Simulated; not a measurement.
# Co2Se2, PBE with spin-orbit coupling: a self-consistent calculation at fixed positions

Program: an electronic-structure code (development build), plane waves with its own PAW datasets. The cell is a known structure type with other elements put in, at an estimated volume, with no exact symmetry. It was generated, and needn't be a real material.

## Input

Lengths are in Å, energies in eV and positions fractional. Keys for the starting density, mixing and convergence are left out.

```yaml
crystal:
  lattice:
    - [3.533335, 0.015877, 0.014063]
    - [-1.752918, 3.018347, -0.038399]
    - [0.020914, -0.053863, 5.295302]
  atoms:
    - { symbol: Co, position: [0.079385, 0.012538, 0.036302], spin: 2.82, spin_axis: [-0.06324, 0.99795, -0.00939] }
    - { symbol: Co, position: [0.020639, 0.988704, 0.506006], spin: 2.82, spin_axis: [-0.98884, -0.06393, -0.13455] }
    - { symbol: Se, position: [0.383362, 0.749734, 0.256478] }
    - { symbol: Se, position: [0.691224, 0.327668, 0.783613] }
kpoints:
  mp_grid: { grid: [6, 6, 4], shift: [0.5, 0.5, 0.5] }
magnetization:
  noncollinear: true
  spin_orbit: true
scf:
  occupations: { method: fermi_dirac, width: 0.0307 }
hamiltonian:
  pseudopotentials: { kind: paw_fr }
  xc: pbe
basis:
  ecutwfc: 420
```

## Result

The moments were held by a constraint that the input above leaves out: spin_locking {"lock_directions": true}.

- Free energy: -21191.1468 eV per cell, -5297.7867 eV per atom (its zero depends on the PAW datasets)
- Energy extrapolated to zero smearing: -21191.1414 eV per cell
- Valence electrons: 66
- k-points at the start of the run: 144
- Spin: spinor wavefunctions
- Total spin moment of the cell: about (-0.4, 0.0, -0.1) μB

Electrons near each atom are the smooth valence density's integral over a sphere (radii in Å: Co 1.39, Se 1.40). The spheres may overlap, only waves up to 11 Å⁻¹ are summed, and the values aren't ionic charges. The spin moments are the program's own, under a smooth weight round each atom that overlaps its neighbours', so an atom can show some of a neighbour's spin and they needn't add up to the total.

| Atom | Electrons | Spin moment (x, y, z), μB |
|---|---|---|
| Co 1 | 17.33 | -0.01, 0.00, 0.00 |
| Co 2 | 16.97 | -0.36, -0.02, -0.05 |
| Se 3 | 15.56 | -0.01, 0.00, 0.00 |
| Se 4 | 15.30 | -0.01, 0.00, 0.00 |

Long-wave Fourier components of the smooth valence density, as the integral over the cell of the density times exp(-iG·r), in electrons:

| h k l | d, Å | Re | Im |
|---|---|---|---|
| 0 0 1 | 5.294 | 1.96 | -3.18 |
| 1 0 0 | 3.063 | 11.7 | -4.89 |
| 1 -1 0 | 3.039 | 9.59 | -7.91 |
| 0 1 0 | 3.026 | 20.2 | 1.20 |
| 1 -1 1 | 2.656 | 11.6 | -6.00 |
| 1 0 -1 | 2.655 | 14.9 | -3.74 |
| 0 1 -1 | 2.651 | -19.6 | 2.80 |
| 1 0 1 | 2.648 | -19.0 | 0.15 |
| 0 0 2 | 2.647 | 3.39 | -1.21 |
| 1 -1 -1 | 2.616 | -15.7 | -2.47 |
| 0 1 1 | 2.604 | 16.8 | -10.7 |
| 1 -1 2 | 2.013 | 27.3 | -13.0 |
| 0 1 -2 | 2.013 | 19.6 | 4.98 |
| 1 0 -2 | 2.006 | 30.1 | -0.76 |
